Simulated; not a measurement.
# Sb2Na2Ti2O, r2SCAN +U: a self-consistent calculation at fixed positions

Program: an electronic-structure code (development build), plane waves with its own PAW datasets. The cell is strained, with displaced atoms. It was generated, and needn't be a real material.

## Input

Lengths are in Å, energies in eV and positions fractional. Keys for the starting density, mixing and convergence are left out.

```yaml
crystal:
  lattice:
    - [0.060469, 4.226811, -0.026565]
    - [4.067309, 0.060469, -0.014627]
    - [2.093051, 2.196603, -8.166225]
  atoms:
    - { symbol: Sb, position: [0.128219, 0.105605, 0.740935] }
    - { symbol: Sb, position: [0.862779, 0.918635, 0.225844] }
    - { symbol: Na, position: [0.329732, 0.300612, 0.353769] }
    - { symbol: Na, position: [0.631946, 0.691677, 0.621579] }
    - { symbol: Ti, position: [0.500502, 0.014224, 0.984821] }
    - { symbol: Ti, position: [0.992617, 0.518533, 0.982186] }
    - { symbol: O, position: [0.44447, 0.458974, 0.031801] }
kpoints:
  mp_grid: { grid: [5, 5, 3], shift: [0.5, 0.0, 0.0] }
magnetization:
  spin_polarized: true
scf:
  occupations: { method: cold, width: 0.2587 }
hamiltonian:
  pseudopotentials: { kind: paw }
  xc: r2scan
  hubbard:
    projectors: all-electron-ortho-atomic
    sites: [{ species: Ti, l: d, u_eff: 6.4 }]
basis:
  ecutwfc: 500
```

## Result

- Free energy: -21549.4578 eV per cell, -3078.4940 eV per atom (its zero depends on the PAW datasets)
- Energy extrapolated to zero smearing: -21549.4665 eV per cell
- Valence electrons: 78
- k-points at the start of the run: 38
- Spin: collinear
- Total spin moment of the cell: about -1.5 μB

Electrons near each atom are the smooth valence density's integral over a sphere (radii in Å: Sb 1.40, Na 1.40, Ti 1.40, O 0.95). The spheres may overlap, only waves up to 11 Å⁻¹ are summed, and the values aren't ionic charges. The spin moments are the program's own, from other spheres that don't overlap.

| Atom | Electrons | Spin moment, μB |
|---|---|---|
| Sb 1 | 13.39 | -0.15 |
| Sb 2 | 13.34 | -0.22 |
| Na 3 | 8.32 | -0.01 |
| Na 4 | 8.33 | -0.01 |
| Ti 5 | 11.14 | -1.20 |
| Ti 6 | 10.91 | 0.97 |
| O 7 | 5.83 | -0.03 |

Long-wave Fourier components of the smooth valence density, as its integral over the cell times exp(-iG·r), in electrons:

| h k l | d, Å | Re | Im |
|---|---|---|---|
| 0 0 1 | 8.145 | 17.6 | 0.38 |
| 1 0 1 | 4.103 | 8.54 | 1.46 |
| 1 0 0 | 4.077 | 1.34 | -1.99 |
| 0 0 2 | 4.072 | -1.12 | -3.23 |
| 0 1 1 | 3.951 | 0.91 | -0.50 |
| 0 1 0 | 3.938 | 8.32 | -2.63 |
| 1 0 2 | 3.355 | -4.74 | 1.46 |
| 1 0 -1 | 3.314 | -4.08 | -0.66 |
| 0 1 2 | 3.265 | -6.18 | 1.13 |
| 0 1 -1 | 3.244 | -1.07 | -0.78 |
| 1 1 1 | 2.973 | 20.2 | 5.39 |
| 1 -1 0 | 2.888 | 19.6 | 1.63 |
| 1 1 2 | 2.806 | -19.6 | -3.83 |
| 1 1 0 | 2.781 | -14.9 | 2.46 |

This state isn't known to be the ground state.
